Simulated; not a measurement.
# Au4Al4La6, PBE: a self-consistent calculation at fixed positions

Program: an electronic-structure code (development build), plane waves with its own PAW datasets. The cell is a known structure type with other elements put in, then strained and with its atoms displaced. It was generated, and needn't be a real material.

## Input

Lengths are in Å, energies in eV and positions fractional. Keys for the starting density, mixing and convergence are left out.

```yaml
crystal:
  lattice:
    - [-0.085293, 3.969479, 0.069253]
    - [8.896176, -2.179588, 0.200111]
    - [-3.357799, 1.883313, -9.635656]
  atoms:
    - { symbol: Au, position: [0.541238, 0.967856, 0.8498] }
    - { symbol: Au, position: [0.389159, 0.02694, 0.168788] }
    - { symbol: Al, position: [0.023631, 0.616773, 0.483241] }
    - { symbol: Al, position: [0.895138, 0.376619, 0.53176] }
    - { symbol: La, position: [0.464864, 0.61209, 0.681207] }
    - { symbol: La, position: [0.493408, 0.361016, 0.29947] }
    - { symbol: La, position: [0.13291, 0.942889, 0.610796] }
    - { symbol: La, position: [0.817076, 0.076398, 0.415271] }
    - { symbol: La, position: [0.234347, 0.682889, 0.182446] }
    - { symbol: La, position: [0.753613, 0.325427, 0.827912] }
    - { symbol: Au, position: [0.831186, 0.651547, 0.935429] }
    - { symbol: Au, position: [0.201078, 0.331675, 0.059234] }
    - { symbol: Al, position: [0.708026, 0.714026, 0.400749] }
    - { symbol: Al, position: [0.294705, 0.230347, 0.578876] }
kpoints:
  mp_grid: { grid: [5, 2, 2], shift: [0.5, 0.0, 0.0] }
magnetization:
  spin_polarized: false
scf:
  occupations: { method: cold, width: 0.1047 }
  lower_state_search: "off"
hamiltonian:
  pseudopotentials: { kind: paw }
  xc: pbe
basis:
  ecutwfc: 420
```

## Result

- Free energy: -92246.2957 eV per cell, -6589.0211 eV per atom (its zero depends on the PAW datasets)
- Energy extrapolated to zero smearing: -92246.2956 eV per cell
- Valence electrons: 154
- k-points at the start of the run: 12
- Spin: not polarised

Electrons near each atom are the smooth valence density's integral over a sphere (radii in Å: Au 1.40, Al 1.40, La 1.40). The spheres may overlap, only waves up to 11 Å⁻¹ are summed, and the values aren't ionic charges.

| Atom | Electrons |
|---|---|
| Au 1 | 17.78 |
| Au 2 | 17.84 |
| Al 3 | 2.81 |
| Al 4 | 2.78 |
| La 5 | 8.44 |
| La 6 | 8.43 |
| La 7 | 8.50 |
| La 8 | 8.63 |
| La 9 | 8.30 |
| La 10 | 8.33 |
| Au 11 | 17.89 |
| Au 12 | 17.89 |
| Al 13 | 2.61 |
| Al 14 | 2.74 |

Long-wave Fourier components of the smooth valence density, as its integral over the cell times exp(-iG·r), in electrons:

| h k l | d, Å | Re | Im |
|---|---|---|---|
| 0 0 1 | 9.574 | 28.7 | -0.02 |
| 0 1 0 | 8.290 | 7.81 | -2.52 |
| 0 1 -1 | 7.753 | 7.51 | 1.61 |
| 0 1 1 | 5.401 | -20.8 | -1.17 |
| 0 1 -2 | 4.966 | -6.69 | -1.37 |
| 0 0 2 | 4.787 | -0.40 | 0.69 |
| 0 2 -1 | 4.408 | -3.00 | -0.21 |
| 0 2 0 | 4.145 | 13.1 | -2.11 |
| 0 2 -2 | 3.877 | -16.0 | -2.33 |
| 1 -1 1 | 3.860 | -9.31 | -6.89 |
| 1 0 0 | 3.823 | -16.0 | -6.37 |
| 1 -1 0 | 3.790 | -7.27 | -7.79 |
| 1 0 1 | 3.657 | -27.5 | -3.27 |
| 0 1 2 | 3.631 | -17.6 | -1.59 |

This state isn't known to be the ground state.
